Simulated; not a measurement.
# NiSc3B, BLYP: a self-consistent calculation at fixed positions

Program: an electronic-structure code (development build), plane waves with its own PAW datasets. The cell is a known structure type with other elements put in, at an estimated volume. It was generated, and needn't be a real material.

## Input

Lengths are in Å, energies in eV and positions fractional. Keys for the starting density, mixing and convergence are left out.

```yaml
crystal:
  lattice:
    - [4.229043, 0.0, 0.0]
    - [0.0, 4.229043, 0.0]
    - [0.0, 0.0, 4.229043]
  atoms:
    - { symbol: Ni, position: [0.0, 0.0, 0.0] }
    - { symbol: Sc, position: [0.0, 0.5, 0.5] }
    - { symbol: Sc, position: [0.5, 0.0, 0.5] }
    - { symbol: Sc, position: [0.5, 0.5, 0.0] }
    - { symbol: B, position: [0.5, 0.5, 0.5] }
kpoints:
  mp_grid: { grid: [4, 4, 4], shift: [0.5, 0.5, 0.5] }
magnetization:
  spin_polarized: false
scf:
  occupations: { method: fermi_dirac }
  lower_state_search: "off"
hamiltonian:
  pseudopotentials: { kind: paw }
  xc: blyp
basis:
  ecutwfc: 420
```

## Result

- Free energy: -12428.7449 eV per cell, -2485.7490 eV per atom (its zero depends on the PAW datasets)
- Energy extrapolated to zero smearing: -12428.6613 eV per cell
- Valence electrons: 54
- k-points at the start of the run: 4
- Spin: not polarised

Electrons near each atom are the smooth valence density's integral over a sphere (radii in Å: Ni 1.38, Sc 1.40, B 1.15). The spheres may overlap, only waves up to 11 Å⁻¹ are summed, and the values aren't ionic charges.

| Atom | Electrons |
|---|---|
| Ni 1 | 17.54 |
| Sc 2 | 10.02 |
| Sc 3 | 10.02 |
| Sc 4 | 10.02 |
| B 5 | 3.50 |

Long-wave Fourier components of the smooth valence density, as its integral over the cell times exp(-iG·r), in electrons:

| h k l | d, Å | Re | Im |
|---|---|---|---|
| 0 0 1 | 4.229 | 5.13 | 0.00 |
| 0 1 0 | 4.229 | 5.13 | 0.00 |
| 1 0 0 | 4.229 | 5.13 | 0.00 |
| 0 1 1 | 2.990 | 8.96 | 0.00 |
| 0 1 -1 | 2.990 | 8.96 | 0.00 |
| 1 0 1 | 2.990 | 8.96 | 0.00 |
| 1 0 -1 | 2.990 | 8.96 | 0.00 |
| 1 1 0 | 2.990 | 8.96 | 0.00 |
| 1 -1 0 | 2.990 | 8.96 | 0.00 |
| 1 1 1 | 2.442 | 26.8 | 0.00 |
| 1 1 -1 | 2.442 | 26.8 | 0.00 |
| 1 -1 1 | 2.442 | 26.8 | 0.00 |
| 1 -1 -1 | 2.442 | 26.8 | 0.00 |
| 0 0 2 | 2.115 | 25.0 | 0.00 |

This state isn't known to be the ground state.
